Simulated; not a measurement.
# ZrN, a composed functional: a self-consistent calculation at fixed positions

Program: an electronic-structure code (development build), plane waves with its own PAW datasets. The cell is a known structure type with other elements put in, then strained and with its atoms displaced. It was generated, and needn't be a real material.

## Input

Lengths are in Å, energies in eV and positions fractional. Keys for the starting density, mixing and convergence are left out.

```yaml
crystal:
  lattice:
    - [2.949982, 0.002516, 0.00058]
    - [0.002516, 2.952691, 0.003525]
    - [0.00058, 0.003525, 2.936059]
  atoms:
    - { symbol: Zr, position: [0.510587, 0.501935, 0.487475] }
    - { symbol: "N", position: [0.991404, 0.988083, 0.99522] }
kpoints:
  mp_grid: { grid: [4, 4, 4], shift: [0, 0, 0] }
magnetization:
  spin_polarized: false
scf:
  occupations: { method: fermi_dirac }
hamiltonian:
  pseudopotentials: { kind: paw }
  xc:
    exchange: pbe
    correlation: pbe
    exx: { coeff: 0.15, omega: 0.249 }
basis:
  ecutwfc: 420
```

## Result

The hybrid ran on the mesh above. Its free energy and density were then corrected to a 6×6×6 mesh, by adding the change that a PBE run showed between the two meshes.

- Free energy: -4570.5419 eV per cell, -2285.2710 eV per atom (its zero depends on the PAW datasets)
- Valence electrons: 17
- k-points at the start of the run: 36
- Spin: not polarised

Electrons near each atom are the smooth valence density's integral over a sphere (radii in Å: Zr 1.40, N 1.02). The spheres may overlap, only waves up to 11 Å⁻¹ are summed, and the values aren't ionic charges.

| Atom | Electrons |
|---|---|
| Zr 1 | 10.07 |
| N 2 | 4.77 |

Long-wave Fourier components of the smooth valence density, as its integral over the cell times exp(-iG·r), in electrons:

| h k l | d, Å | Re | Im |
|---|---|---|---|
| 0 1 0 | 2.953 | -2.38 | 0.34 |
| 1 0 0 | 2.950 | -2.35 | 0.58 |
| 0 0 1 | 2.936 | -2.33 | -0.35 |
| 1 1 0 | 2.089 | 5.59 | 0.02 |
| 1 -1 0 | 2.085 | 5.59 | -0.23 |
| 0 1 1 | 2.084 | 5.57 | 0.46 |
| 1 0 1 | 2.081 | 5.57 | 0.23 |
| 1 0 -1 | 2.081 | 5.53 | -0.44 |
| 0 1 -1 | 2.079 | 5.55 | -0.21 |
| 1 1 1 | 1.704 | -0.78 | 0.21 |
| 1 -1 -1 | 1.701 | -0.74 | 0.21 |
| 1 1 -1 | 1.700 | -0.74 | 0.45 |
| 1 -1 1 | 1.699 | -0.75 | -0.04 |
| 0 2 0 | 1.476 | 2.28 | 0.11 |

This state isn't known to be the ground state.
